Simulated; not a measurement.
# Cu2Al2O4B, r2SCAN: a self-consistent calculation at fixed positions

Program: an electronic-structure code (development build), plane waves with its own PAW datasets. The cell is a crystal's, with a point defect. It was generated, and needn't be a real material.

## Input

Lengths are in Å, energies in eV and positions fractional. Keys for the starting density, mixing and convergence are left out.

```yaml
crystal:
  lattice:
    - [1.483461, 2.568898, -0.000848]
    - [-1.484319, 2.569394, -0.00046]
    - [-0.00153, -0.002984, 11.72445]
  atoms:
    - { symbol: Cu, position: [0.347398, 0.322509, 0.246551], spin: 1.0 }
    - { symbol: Cu, position: [0.700822, 0.629703, 0.759469], spin: 1.0 }
    - { symbol: Al, position: [0.986027, 0.979848, 0.999984] }
    - { symbol: Al, position: [0.021435, 0.975387, 0.49983] }
    - { symbol: O, position: [0.296116, 0.325275, 0.079813] }
    - { symbol: O, position: [0.667904, 0.691885, 0.582808] }
    - { symbol: O, position: [0.373369, 0.323695, 0.411517] }
    - { symbol: O, position: [0.659246, 0.66846, 0.919751] }
    - { symbol: B, position: [0.209183, 0.418044, 0.899517] }
kpoints:
  mp_grid: { grid: [7, 7, 2], shift: [0.0, 0.0, 0.0] }
magnetization:
  spin_polarized: true
scf:
  occupations: { method: fermi_dirac }
hamiltonian:
  pseudopotentials: { kind: paw }
  xc: r2scan
total_charge: -1
basis:
  ecutwfc: 500
```

## Result

- Free energy: -16759.6076 eV per cell, -1862.1786 eV per atom (its zero depends on the PAW datasets)
- Energy extrapolated to zero smearing: -16759.5747 eV per cell
- Valence electrons: 72
- k-points at the start of the run: 50
- Spin: collinear, with every site's spin moment under 0.01 μB

Electrons near each atom are the smooth valence density's integral over a sphere (radii in Å: Cu 1.40, Al 1.40, O 0.95, B 1.15). The spheres may overlap, only waves up to 11 Å⁻¹ are summed, and the values aren't ionic charges.

| Atom | Electrons |
|---|---|
| Cu 1 | 18.76 |
| Cu 2 | 18.97 |
| Al 3 | 4.14 |
| Al 4 | 3.21 |
| O 5 | 5.87 |
| O 6 | 5.85 |
| O 7 | 5.84 |
| O 8 | 6.10 |
| B 9 | 4.03 |

Long-wave Fourier components of the smooth valence density, as its integral over the cell times exp(-iG·r), in electrons:

| h k l | d, Å | Re | Im |
|---|---|---|---|
| 0 0 1 | 11.724 | 3.97 | 1.52 |
| 0 0 2 | 5.862 | -19.4 | 3.87 |
| 0 0 3 | 3.908 | -3.49 | 1.98 |
| 0 0 4 | 2.931 | 19.8 | -1.79 |
| 0 1 0 | 2.570 | -22.9 | -2.77 |
| 1 0 0 | 2.570 | -19.3 | 0.69 |
| 1 1 0 | 2.569 | -22.2 | 0.94 |
| 0 1 -1 | 2.511 | 26.4 | 3.16 |
| 0 1 1 | 2.511 | -30.2 | -4.05 |
| 1 0 -1 | 2.510 | 30.5 | -5.28 |
| 1 1 -1 | 2.510 | -31.1 | -0.35 |
| 1 0 1 | 2.510 | -28.3 | 2.37 |
| 1 1 1 | 2.509 | 27.3 | -1.41 |
| 0 1 -2 | 2.354 | 11.6 | 4.34 |

This state isn't known to be the ground state.
